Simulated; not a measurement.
# Hg2Br4Bi, a composed functional: a self-consistent calculation at fixed positions

Program: an electronic-structure code (development build), plane waves with its own PAW datasets. The cell is a crystal's, with a point defect. It was generated, and needn't be a real material.

## Input

Lengths are in Å, energies in eV and positions fractional. Keys for the starting density, mixing and convergence are left out.

```yaml
crystal:
  lattice:
    - [2.345242, 3.469773, -0.000182]
    - [2.419821, -3.520515, -0.004432]
    - [0.012437, -0.007796, -12.986497]
  atoms:
    - { symbol: Hg, position: [0.192275, 0.933465, 0.49826] }
    - { symbol: Hg, position: [0.848604, 0.212691, 0.999514] }
    - { symbol: Br, position: [0.993904, 0.195557, 0.616351] }
    - { symbol: Br, position: [0.059869, 0.928009, 0.141179] }
    - { symbol: Br, position: [0.615111, 0.45442, 0.88268] }
    - { symbol: Br, position: [0.444045, 0.57575, 0.359662] }
    - { symbol: Bi, position: [0.815007, 0.312561, 0.24887] }
kpoints:
  mp_grid: { grid: [5, 5, 2], shift: [0.0, 0.0, 0.5] }
magnetization:
  spin_polarized: false
scf:
  occupations: { method: fermi_dirac, width: 0.0133 }
  lower_state_search: "off"
hamiltonian:
  pseudopotentials: { kind: paw }
  xc: { exchange: rpbe, correlation: pbe }
basis:
  ecutwfc: 420
```

## Result

- Free energy: -51223.7390 eV per cell, -7317.6770 eV per atom (its zero depends on the PAW datasets)
- Energy extrapolated to zero smearing: -51223.7375 eV per cell
- Valence electrons: 83
- k-points at the start of the run: 25
- Spin: not polarised

Electrons near each atom are the smooth valence density's integral over a sphere (radii in Å: Hg 1.40, Br 1.40, Bi 1.40). The spheres may overlap, only waves up to 11 Å⁻¹ are summed, and the values aren't ionic charges.

| Atom | Electrons |
|---|---|
| Hg 1 | 18.71 |
| Hg 2 | 18.76 |
| Br 3 | 6.30 |
| Br 4 | 6.23 |
| Br 5 | 6.27 |
| Br 6 | 6.16 |
| Bi 7 | 12.88 |

Long-wave Fourier components of the smooth valence density, as its integral over the cell times exp(-iG·r), in electrons:

| h k l | d, Å | Re | Im |
|---|---|---|---|
| 0 0 1 | 12.986 | 0.02 | -15.8 |
| 0 0 2 | 6.493 | 21.8 | 0.32 |
| 0 0 3 | 4.329 | -0.32 | 13.3 |
| 0 1 0 | 3.976 | 10.8 | -19.3 |
| 1 0 0 | 3.898 | 18.8 | 7.30 |
| 0 1 1 | 3.804 | -12.3 | -16.5 |
| 0 1 -1 | 3.800 | -6.59 | -20.2 |
| 1 0 1 | 3.735 | 7.43 | 24.1 |
| 1 0 -1 | 3.733 | -1.87 | 30.4 |
| 1 -1 0 | 3.494 | -11.2 | -2.92 |
| 0 1 2 | 3.394 | 16.2 | -10.8 |
| 0 1 -2 | 3.388 | 21.3 | 9.49 |
| 1 -1 -1 | 3.376 | -7.44 | 8.78 |
| 1 -1 1 | 3.373 | -7.95 | 23.2 |

This state isn't known to be the ground state.
